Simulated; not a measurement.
# Sb2Be2, r2SCAN: a self-consistent calculation at fixed positions

Program: an electronic-structure code (development build), plane waves with its own PAW datasets. The cell is a known structure type with other elements put in, at an estimated volume. It was generated, and needn't be a real material.

## Input

Lengths are in Å, energies in eV and positions fractional. Keys for the starting density, mixing and convergence are left out.

```yaml
crystal:
  lattice:
    - [1.990672, 3.44794, 0.0]
    - [-1.990672, 3.44794, 0.0]
    - [0.0, 0.0, 5.591234]
  atoms:
    - { symbol: Sb, position: [0.3333, 0.3334, 0.25] }
    - { symbol: Sb, position: [0.6666, 0.6667, 0.75] }
    - { symbol: Be, position: [0.0, 0.0, 0.0] }
    - { symbol: Be, position: [0.0, 0.0, 0.5] }
kpoints:
  mp_grid: { grid: [5, 5, 3], shift: [0.0, 0.0, 0.5] }
magnetization:
  spin_polarized: false
scf:
  occupations: { method: fermi_dirac }
  lower_state_search: "off"
hamiltonian:
  pseudopotentials: { kind: paw }
  xc: r2scan
basis:
  ecutwfc: 500
```

## Result

- Free energy: -13183.6521 eV per cell, -3295.9130 eV per atom (its zero depends on the PAW datasets)
- Energy extrapolated to zero smearing: -13183.6355 eV per cell
- Valence electrons: 34
- k-points at the start of the run: 18
- Spin: not polarised

Electrons near each atom are the smooth valence density's integral over a sphere (radii in Å: Sb 1.40, Be 1.31). The spheres may overlap, only waves up to 11 Å⁻¹ are summed, and the values aren't ionic charges.

| Atom | Electrons |
|---|---|
| Sb 1 | 13.10 |
| Sb 2 | 13.10 |
| Be 3 | 1.66 |
| Be 4 | 1.66 |

Long-wave Fourier components of the smooth valence density, as its integral over the cell times exp(-iG·r), in electrons:

| h k l | d, Å | Re | Im |
|---|---|---|---|
| 0 1 0 | 3.448 | -8.40 | 0.00 |
| 1 0 0 | 3.448 | -8.40 | 0.00 |
| 1 1 0 | 3.448 | -8.39 | 0.00 |
| 0 1 1 | 2.935 | -15.1 | 0.00 |
| 0 1 -1 | 2.935 | 15.1 | 0.00 |
| 1 0 1 | 2.935 | -15.1 | 0.00 |
| 1 0 -1 | 2.935 | 15.1 | 0.00 |
| 1 1 1 | 2.935 | 15.1 | 0.00 |
| 1 1 -1 | 2.935 | -15.1 | 0.00 |
| 0 0 2 | 2.796 | -15.9 | 0.00 |
| 0 1 2 | 2.171 | 6.51 | 0.00 |
| 0 1 -2 | 2.171 | 6.51 | 0.00 |
| 1 0 2 | 2.171 | 6.51 | 0.00 |
| 1 0 -2 | 2.171 | 6.51 | 0.00 |

This state isn't known to be the ground state.
